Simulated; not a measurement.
# S4Fe2K2, r2SCAN +U: a self-consistent calculation at fixed positions

Program: an electronic-structure code (development build), plane waves with its own PAW datasets. The cell matches entry 1527168 of the Crystallography Open Database, at 1.021 times its volume per atom.

## Input

Lengths are in Å, energies in eV and positions fractional. Keys for the starting density, mixing and convergence are left out.

```yaml
crystal:
  lattice:
    - [3.54954934, 5.67927895, 0.0]
    - [3.54954934, -5.67927895, 0.0]
    - [2.08088177, 0.0, -5.02369481]
  atoms:
    - { symbol: S, position: [0.306, 0.084, 0.9] }
    - { symbol: S, position: [0.916, 0.694, 0.6] }
    - { symbol: S, position: [0.694, 0.916, 0.1] }
    - { symbol: S, position: [0.084, 0.306, 0.4] }
    - { symbol: Fe, position: [0.992, 0.008, 0.75] }
    - { symbol: Fe, position: [0.008, 0.992, 0.25] }
    - { symbol: K, position: [0.355, 0.645, 0.75] }
    - { symbol: K, position: [0.645, 0.355, 0.25] }
kpoints:
  mp_grid: { grid: [3, 3, 4], shift: [0.5, 0.5, 0.5] }
magnetization:
  spin_polarized: true
scf:
  occupations: { method: fermi_dirac }
hamiltonian:
  pseudopotentials: { kind: paw }
  xc: r2scan
  hubbard:
    projectors: all-electron-ortho-atomic
    sites: [{ species: Fe, l: d, u_eff: 4.69 }]
basis:
  ecutwfc: 500
```

## Result

- Free energy: -15683.5976 eV per cell, -1960.4497 eV per atom (its zero depends on the PAW datasets)
- Energy extrapolated to zero smearing: -15683.5976 eV per cell
- Valence electrons: 74
- k-points at the start of the run: 18 (the crystal's symmetry wasn't imposed)
- Spin: collinear
- Total spin moment of the cell: about 0.0 μB

Electrons near each atom are the smooth valence density's integral over a sphere (radii in Å: S 1.32, Fe 1.40, K 1.40). The spheres may overlap, only waves up to 11 Å⁻¹ are summed, and the values aren't ionic charges. The spin moments are the program's own, from other spheres that don't overlap.

| Atom | Electrons | Spin moment, μB |
|---|---|---|
| S 1 | 5.44 | -0.01 |
| S 2 | 5.44 | -0.01 |
| S 3 | 5.44 | 0.01 |
| S 4 | 5.44 | 0.01 |
| Fe 5 | 15.68 | 3.65 |
| Fe 6 | 15.68 | -3.65 |
| K 7 | 7.81 | 0.00 |
| K 8 | 7.81 | 0.00 |

Long-wave Fourier components of the smooth valence density, as its integral over the cell times exp(-iG·r), in electrons:

| h k l | d, Å | Re | Im |
|---|---|---|---|
| 0 1 0 | 5.680 | 24.4 | 0.00 |
| 1 0 0 | 5.680 | 24.4 | 0.00 |
| 1 -1 0 | 5.679 | 28.0 | 0.00 |
| 0 1 1 | 4.593 | -2.88 | 0.00 |
| 1 0 1 | 4.593 | 2.88 | 0.00 |
| 1 -1 1 | 3.763 | -5.63 | 0.00 |
| 1 -1 -1 | 3.763 | 5.63 | 0.00 |
| 1 1 0 | 3.279 | 25.1 | 0.00 |
| 1 -2 0 | 3.279 | 31.0 | 0.00 |
| 2 -1 0 | 3.279 | 31.0 | 0.00 |
| 0 1 -1 | 3.264 | 14.9 | 0.00 |
| 1 0 -1 | 3.264 | -14.9 | 0.00 |
| 1 -2 -1 | 3.023 | 4.63 | 0.00 |
| 2 -1 1 | 3.023 | -4.63 | 0.00 |

This state isn't known to be the ground state.
